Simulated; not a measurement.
# Cs4Si2As4, PBE: a self-consistent calculation at fixed positions

Program: an electronic-structure code (development build), plane waves with its own PAW datasets. The cell is strained, with displaced atoms. It was generated, and needn't be a real material.

## Input

Lengths are in Å, energies in eV and positions fractional. Keys for the starting density, mixing and convergence are left out.

```yaml
crystal:
  lattice:
    - [-0.093898, -0.021491, 6.440466]
    - [7.194427, -3.576518, 3.127416]
    - [7.472982, 3.928345, -3.338394]
  atoms:
    - { symbol: Cs, position: [0.332117, 0.019572, 0.689929] }
    - { symbol: Cs, position: [0.67013, 0.977133, 0.308119] }
    - { symbol: Cs, position: [0.16164, 0.701823, 0.016992] }
    - { symbol: Cs, position: [0.832633, 0.31466, 0.975276] }
    - { symbol: Si, position: [0.255433, 0.493735, 0.513] }
    - { symbol: Si, position: [0.774101, 0.49174, 0.510641] }
    - { symbol: As, position: [0.36101, 0.735518, 0.436606] }
    - { symbol: As, position: [0.653606, 0.240303, 0.564897] }
    - { symbol: As, position: [0.150144, 0.433628, 0.747234] }
    - { symbol: As, position: [0.86669, 0.560188, 0.257062] }
kpoints:
  mp_grid: { grid: [4, 3, 3], shift: [0.5, 0.5, 0.5] }
magnetization:
  spin_polarized: false
scf:
  occupations: { method: fermi_dirac }
  lower_state_search: "off"
hamiltonian:
  pseudopotentials: { kind: paw }
  xc: pbe
basis:
  ecutwfc: 420
```

## Result

- Free energy: -43383.6143 eV per cell, -4338.3614 eV per atom (its zero depends on the PAW datasets)
- Energy extrapolated to zero smearing: -43383.6135 eV per cell
- Valence electrons: 104
- k-points at the start of the run: 18
- Spin: not polarised

Electrons near each atom are the smooth valence density's integral over a sphere (radii in Å: Cs 1.40, Si 1.40, As 1.40). The spheres may overlap, only waves up to 11 Å⁻¹ are summed, and the values aren't ionic charges.

| Atom | Electrons |
|---|---|
| Cs 1 | 6.70 |
| Cs 2 | 6.70 |
| Cs 3 | 6.70 |
| Cs 4 | 6.70 |
| Si 5 | 3.51 |
| Si 6 | 3.50 |
| As 7 | 14.20 |
| As 8 | 14.10 |
| As 9 | 14.25 |
| As 10 | 14.13 |

Long-wave Fourier components of the smooth valence density, as its integral over the cell times exp(-iG·r), in electrons:

| h k l | d, Å | Re | Im |
|---|---|---|---|
| 0 1 1 | 7.325 | 22.9 | 0.78 |
| 0 0 1 | 6.794 | -23.8 | 0.89 |
| 0 1 0 | 6.532 | -22.9 | -0.41 |
| 1 0 -1 | 5.958 | 1.41 | -0.06 |
| 1 1 0 | 5.833 | -1.99 | 1.16 |
| 1 1 -1 | 4.893 | 0.04 | -1.02 |
| 1 0 0 | 4.865 | 1.12 | -0.01 |
| 0 1 2 | 4.182 | -8.69 | -1.09 |
| 1 0 -2 | 4.173 | -21.6 | 0.83 |
| 1 1 1 | 4.071 | -17.8 | -0.04 |
| 1 -1 -1 | 4.034 | 18.9 | -2.96 |
| 0 2 1 | 4.001 | -8.44 | 3.27 |
| 1 2 0 | 3.971 | 22.3 | 1.79 |
| 1 -1 -2 | 3.946 | 2.46 | -0.40 |

This state isn't known to be the ground state.
